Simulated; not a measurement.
# Cd2O2, PBE: a self-consistent calculation at fixed positions

Program: an electronic-structure code (development build), plane waves with its own PAW datasets. The cell is a known structure type with other elements put in, at an estimated volume. It was generated, and needn't be a real material.

## Input

Lengths are in Å, energies in eV and positions fractional. Keys for the starting density, mixing and convergence are left out.

```yaml
crystal:
  lattice:
    - [3.426514, 0.0, 0.0]
    - [-1.713257, 2.967453, 0.0]
    - [0.0, 0.0, 5.559051]
  atoms:
    - { symbol: Cd, position: [0.33333, 0.66667, 0.0] }
    - { symbol: Cd, position: [0.66666, 0.33333, 0.5] }
    - { symbol: O, position: [0.33333, 0.66667, 0.379] }
    - { symbol: O, position: [0.66666, 0.33333, 0.879] }
kpoints:
  mp_grid: { grid: [6, 6, 3], shift: [0.0, 0.0, 0.5] }
magnetization:
  spin_polarized: false
scf:
  occupations: { method: fermi_dirac }
  lower_state_search: "off"
hamiltonian:
  pseudopotentials: { kind: paw }
  xc: pbe
basis:
  ecutwfc: 420
```

## Result

- Free energy: -17642.1205 eV per cell, -4410.5301 eV per atom (its zero depends on the PAW datasets)
- Energy extrapolated to zero smearing: -17642.1191 eV per cell
- Valence electrons: 52
- k-points at the start of the run: 14
- Spin: not polarised

Electrons near each atom are the smooth valence density's integral over a sphere (radii in Å: Cd 1.40, O 0.95). The spheres may overlap, only waves up to 11 Å⁻¹ are summed, and the values aren't ionic charges.

| Atom | Electrons |
|---|---|
| Cd 1 | 19.11 |
| Cd 2 | 19.11 |
| O 3 | 5.72 |
| O 4 | 5.72 |

Long-wave Fourier components of the smooth valence density, as its integral over the cell times exp(-iG·r), in electrons:

| h k l | d, Å | Re | Im |
|---|---|---|---|
| 0 1 0 | 2.967 | -17.9 | 0.00 |
| 1 0 0 | 2.967 | -17.9 | 0.00 |
| 1 -1 0 | 2.967 | -17.9 | 0.00 |
| 0 0 2 | 2.780 | 26.0 | 8.58 |
| 0 1 1 | 2.618 | 4.88 | 16.0 |
| 0 1 -1 | 2.618 | -4.88 | 16.0 |
| 1 0 1 | 2.618 | -4.88 | -16.0 |
| 1 0 -1 | 2.618 | 4.88 | -16.0 |
| 1 -1 1 | 2.618 | 4.88 | 16.0 |
| 1 -1 -1 | 2.618 | -4.88 | 16.0 |
| 0 1 2 | 2.029 | -9.64 | -3.05 |
| 0 1 -2 | 2.029 | -9.64 | 3.05 |
| 1 0 2 | 2.029 | -9.64 | -3.05 |
| 1 0 -2 | 2.029 | -9.64 | 3.05 |

This state isn't known to be the ground state.
